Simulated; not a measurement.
# Fe2LuSi2, a composed functional: a self-consistent calculation at fixed positions

Program: an electronic-structure code (development build), plane waves with its own PAW datasets. The cell is a known structure type with other elements put in, at an estimated volume. It was generated, and needn't be a real material.

## Input

Lengths are in Å, energies in eV and positions fractional. Keys for the starting density, mixing and convergence are left out.

```yaml
crystal:
  lattice:
    - [0.0, 3.861279, 0.0]
    - [3.861279, 0.0, 0.0]
    - [1.93064, 1.93064, -5.12483]
  atoms:
    - { symbol: Fe, position: [0.75, 0.25, 0.5] }
    - { symbol: Fe, position: [0.25, 0.75, 0.5] }
    - { symbol: Lu, position: [0.0, 0.0, 0.0] }
    - { symbol: Si, position: [0.375, 0.375, 0.25] }
    - { symbol: Si, position: [0.625, 0.625, 0.75] }
kpoints:
  mp_grid: { grid: [3, 3, 2], shift: [0, 0, 0] }
magnetization:
  spin_polarized: false
scf:
  occupations: { method: fermi_dirac }
hamiltonian:
  pseudopotentials: { kind: paw }
  xc:
    exchange: pbe
    correlation: pbe
    exx: { coeff: 0.125, omega: 0.298 }
basis:
  ecutwfc: 420
```

## Result

The hybrid ran on the mesh above. Its free energy and density were then corrected to a 5×5×4 mesh, by adding the change that a PBE run showed between the two meshes.

- Free energy: -24965.4518 eV per cell, -4993.0904 eV per atom (its zero depends on the PAW datasets)
- Valence electrons: 65
- k-points at the start of the run: 8
- Spin: not polarised

Electrons near each atom are the smooth valence density's integral over a sphere (radii in Å: Fe 1.40, Lu 1.40, Si 1.40). The spheres may overlap, only waves up to 11 Å⁻¹ are summed, and the values aren't ionic charges.

| Atom | Electrons |
|---|---|
| Fe 1 | 16.10 |
| Fe 2 | 16.10 |
| Lu 3 | 22.83 |
| Si 4 | 3.82 |
| Si 5 | 3.82 |

Long-wave Fourier components of the smooth valence density, as its integral over the cell times exp(-iG·r), in electrons:

| h k l | d, Å | Re | Im |
|---|---|---|---|
| 0 0 1 | 5.125 | -6.94 | 0.00 |
| 0 1 0 | 3.613 | 16.5 | 0.00 |
| 0 1 1 | 3.613 | 16.5 | 0.00 |
| 1 0 0 | 3.613 | 16.5 | 0.00 |
| 1 0 1 | 3.613 | 16.5 | 0.00 |
| 1 1 1 | 2.730 | -3.89 | 0.00 |
| 1 -1 0 | 2.730 | -3.88 | 0.00 |
| 0 0 2 | 2.562 | 34.8 | 0.00 |
| 0 1 2 | 2.559 | 16.4 | 0.00 |
| 0 1 -1 | 2.559 | 16.4 | 0.00 |
| 1 0 2 | 2.559 | 16.4 | 0.00 |
| 1 0 -1 | 2.559 | 16.4 | 0.00 |
| 1 1 0 | 2.410 | 34.5 | 0.00 |
| 1 1 2 | 2.410 | 34.5 | 0.00 |

This state isn't known to be the ground state.
